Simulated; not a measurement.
# O6Mo4Ni2, a composed functional: a self-consistent calculation at fixed positions

Program: an electronic-structure code (development build), plane waves with its own PAW datasets. The cell is a known structure type with other elements put in, at an estimated volume. It was generated, and needn't be a real material.

## Input

Lengths are in Å, energies in eV and positions fractional. Keys for the starting density, mixing and convergence are left out.

```yaml
crystal:
  lattice:
    - [0.0, 5.53763624, 0.0]
    - [4.80373289, -2.76881863, 0.0]
    - [0.0, 0.0, -4.79860111]
  atoms:
    - { symbol: O, position: [0.462, 0.282, 0.55] }
    - { symbol: O, position: [0.538, 0.718, 0.05] }
    - { symbol: O, position: [0.18, 0.718, 0.55] }
    - { symbol: O, position: [0.82, 0.282, 0.05] }
    - { symbol: O, position: [0.1, 0.0, 0.14] }
    - { symbol: O, position: [0.9, 0.0, 0.64] }
    - { symbol: Mo, position: [0.48, 0.32, 0.0] }
    - { symbol: Mo, position: [0.52, 0.68, 0.5] }
    - { symbol: Mo, position: [0.16, 0.68, 0.0] }
    - { symbol: Mo, position: [0.84, 0.32, 0.5] }
    - { symbol: Ni, position: [0.164, 0.0, 0.463] }
    - { symbol: Ni, position: [0.836, 0.0, 0.963] }
kpoints:
  mp_grid: { grid: [4, 4, 4], shift: [0.0, 0.0, 0.0] }
magnetization:
  spin_polarized: false
scf:
  occupations: { method: tetrahedron }
  lower_state_search: "off"
hamiltonian:
  pseudopotentials: { kind: paw }
  xc:
    exchange: { pbe: { weight: 1.0, kappa: 1.118, mu: 0.1902 } }
    correlation: pbesol
basis:
  ecutwfc: 420
```

## Result

- Free energy: -34845.7418 eV per cell, -2903.8118 eV per atom (its zero depends on the PAW datasets)
- Valence electrons: 128
- k-points at the start of the run: 21
- Spin: not polarised

Electrons near each atom are the smooth valence density's integral over a sphere (radii in Å: O 0.95, Mo 1.40, Ni 1.38). The spheres may overlap, only waves up to 11 Å⁻¹ are summed, and the values aren't ionic charges.

| Atom | Electrons |
|---|---|
| O 1 | 5.89 |
| O 2 | 5.89 |
| O 3 | 5.89 |
| O 4 | 5.89 |
| O 5 | 6.08 |
| O 6 | 6.08 |
| Mo 7 | 12.89 |
| Mo 8 | 12.89 |
| Mo 9 | 12.89 |
| Mo 10 | 12.89 |
| Ni 11 | 21.10 |
| Ni 12 | 21.10 |

Long-wave Fourier components of the smooth valence density, as its integral over the cell times exp(-iG·r), in electrons:

| h k l | d, Å | Re | Im |
|---|---|---|---|
| 0 1 0 | 4.804 | 19.7 | 0.00 |
| 1 -1 0 | 4.798 | 9.24 | 0.00 |
| 1 0 0 | 4.798 | 9.24 | 0.00 |
| 1 -1 1 | 3.393 | -6.56 | 13.7 |
| 1 -1 -1 | 3.393 | 6.56 | 13.7 |
| 1 0 1 | 3.393 | -6.56 | 13.7 |
| 1 0 -1 | 3.393 | 6.56 | 13.7 |
| 1 1 0 | 2.772 | 38.4 | 0.00 |
| 1 -2 0 | 2.772 | 38.4 | 0.00 |
| 2 -1 0 | 2.769 | -38.1 | 0.00 |
| 0 2 0 | 2.402 | 2.92 | 0.00 |
| 1 -2 1 | 2.401 | -11.8 | 27.1 |
| 1 -2 -1 | 2.401 | 11.8 | 27.1 |
| 1 1 1 | 2.401 | -11.8 | 27.1 |

This state isn't known to be the ground state.
